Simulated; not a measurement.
# CaO2Cu, PBE0: a self-consistent calculation at fixed positions

Program: an electronic-structure code (development build), plane waves with its own PAW datasets. The cell is a known structure type with other elements put in, then strained and with its atoms displaced. It was generated, and needn't be a real material.

## Input

Lengths are in Å, energies in eV and positions fractional. Keys for the starting density, mixing and convergence are left out.

```yaml
crystal:
  lattice:
    - [0.099591, 2.921267, 0.004283]
    - [3.16783, -1.345521, 0.01534]
    - [-0.033563, 1.450509, -5.517302]
  atoms:
    - { symbol: Ca, position: [0.452291, 0.463892, 0.507762] }
    - { symbol: O, position: [0.355293, 0.875542, 0.239139] }
    - { symbol: O, position: [0.634054, 0.119448, 0.742404] }
    - { symbol: Cu, position: [0.012806, 0.993781, 0.001666], spin: 1.0 }
kpoints:
  mp_grid: { grid: [4, 3, 2], shift: [0, 0, 0] }
magnetization:
  spin_polarized: true
scf:
  occupations: { method: methfessel_paxton, width: 0.057 }
hamiltonian:
  pseudopotentials: { kind: paw }
  xc: pbe0
basis:
  ecutwfc: 420
```

## Result

The hybrid ran on the mesh above. Its free energy and density were then corrected to a 7×6×3 mesh, by adding the change that a PBE run showed between the two meshes.

- Free energy: -9578.5542 eV per cell, -2394.6385 eV per atom (its zero depends on the PAW datasets)
- Valence electrons: 41
- k-points at the start of the run: 14
- Spin: collinear
- Total spin moment of the cell: about 1.0 μB

Electrons near each atom are the smooth valence density's integral over a sphere (radii in Å: Ca 1.40, O 0.95, Cu 1.40). The spheres may overlap, only waves up to 11 Å⁻¹ are summed, and the values aren't ionic charges. The spin moments are the program's own, from other spheres that don't overlap.

| Atom | Electrons | Spin moment, μB |
|---|---|---|
| Ca 1 | 8.69 | 0.01 |
| O 2 | 5.68 | 0.16 |
| O 3 | 5.71 | 0.13 |
| Cu 4 | 18.56 | 0.72 |

Long-wave Fourier components of the smooth valence density, as its integral over the cell times exp(-iG·r), in electrons:

| h k l | d, Å | Re | Im |
|---|---|---|---|
| 0 0 1 | 5.519 | 9.32 | 0.22 |
| 0 1 0 | 3.211 | 15.9 | -0.67 |
| 0 1 -1 | 2.800 | 13.0 | 2.39 |
| 0 0 2 | 2.759 | 10.5 | -1.82 |
| 0 1 1 | 2.751 | 25.0 | 1.78 |
| 1 0 0 | 2.655 | 3.35 | -2.78 |
| 1 0 1 | 2.641 | 12.0 | -0.56 |
| 1 -1 1 | 2.523 | 7.42 | -1.93 |
| 1 -1 0 | 2.516 | 10.1 | -1.37 |
| 1 0 -1 | 2.203 | 21.4 | 0.43 |
| 1 0 2 | 2.180 | 12.3 | -1.43 |
| 1 -1 2 | 2.123 | 22.2 | -0.88 |
| 0 1 -2 | 2.114 | 3.50 | -0.02 |
| 1 -1 -1 | 2.111 | 8.60 | -1.79 |

This state isn't known to be the ground state.
